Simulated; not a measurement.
# Cu2TmGe2, PBE +U: a self-consistent calculation at fixed positions

Program: an electronic-structure code (development build), plane waves with its own PAW datasets. The cell matches entry 1533159 of the Crystallography Open Database, at 1.030 times its volume per atom.

## Input

Lengths are in Å, energies in eV and positions fractional. Keys for the starting density, mixing and convergence are left out.

```yaml
crystal:
  lattice:
    - [-2.01547947, 2.01547947, 5.21522405]
    - [2.01547947, -2.01547947, 5.21522405]
    - [2.01547947, 2.01547947, -5.21522405]
  atoms:
    - { symbol: Cu, position: [0.3823, 0.3823, 0.0], spin: 1.0 }
    - { symbol: Cu, position: [0.6177, 0.6177, 0.0], spin: 1.0 }
    - { symbol: Tm, position: [0.0, 0.0, 0.0], spin: 2.0 }
    - { symbol: Ge, position: [0.75, 0.25, 0.5] }
    - { symbol: Ge, position: [0.25, 0.75, 0.5] }
kpoints:
  mp_grid: { grid: [5, 5, 6], shift: [0.5, 0.5, 0.0] }
magnetization:
  spin_polarized: true
scf:
  occupations: { method: fermi_dirac }
hamiltonian:
  pseudopotentials: { kind: paw }
  xc: pbe
  hubbard:
    projectors: all-electron-ortho-atomic
    sites:
      - { species: Cu, l: d, u: 5.02, j: 0.46 }
      - { species: Tm, l: f, u: 5.31, j: 0.82 }
basis:
  ecutwfc: 420
```

## Result

- Free energy: -34751.6961 eV per cell, -6950.3392 eV per atom (its zero depends on the PAW datasets)
- Energy extrapolated to zero smearing: -34751.6433 eV per cell
- Valence electrons: 89
- k-points at the start of the run: 76 (the crystal's symmetry wasn't imposed)
- Spin: collinear
- Total spin moment of the cell: about 1.5 μB

Electrons near each atom are the smooth valence density's integral over a sphere (radii in Å: Cu 1.40, Tm 1.40, Ge 1.40). The spheres may overlap, only waves up to 11 Å⁻¹ are summed, and the values aren't ionic charges. The spin moments are the program's own, from other spheres that don't overlap.

| Atom | Electrons | Spin moment, μB |
|---|---|---|
| Cu 1 | 18.91 | 0.00 |
| Cu 2 | 18.91 | 0.00 |
| Tm 3 | 20.74 | 1.45 |
| Ge 4 | 13.11 | 0.00 |
| Ge 5 | 13.11 | 0.00 |

Long-wave Fourier components of the smooth valence density, as its integral over the cell times exp(-iG·r), in electrons:

| h k l | d, Å | Re | Im |
|---|---|---|---|
| 1 1 -1 | 5.215 | -1.26 | 0.00 |
| 0 1 0 | 3.760 | -5.99 | 0.00 |
| 0 1 -1 | 3.760 | -5.99 | 0.00 |
| 1 0 0 | 3.760 | -5.99 | 0.00 |
| 1 0 -1 | 3.760 | -5.99 | 0.00 |
| 0 0 1 | 2.850 | 24.9 | 0.00 |
| 1 -1 0 | 2.850 | 24.9 | 0.00 |
| 1 2 -2 | 2.633 | 31.0 | 0.00 |
| 1 2 -1 | 2.633 | 31.0 | 0.00 |
| 2 1 -2 | 2.633 | 31.0 | 0.00 |
| 2 1 -1 | 2.633 | 31.0 | 0.00 |
| 2 2 -2 | 2.608 | 5.32 | 0.00 |
| 0 2 -1 | 2.501 | 33.6 | 0.00 |
| 1 1 0 | 2.501 | 33.6 | 0.00 |

This state isn't known to be the ground state. An open f shell has many self-consistent states, and a run often ends in a higher one.
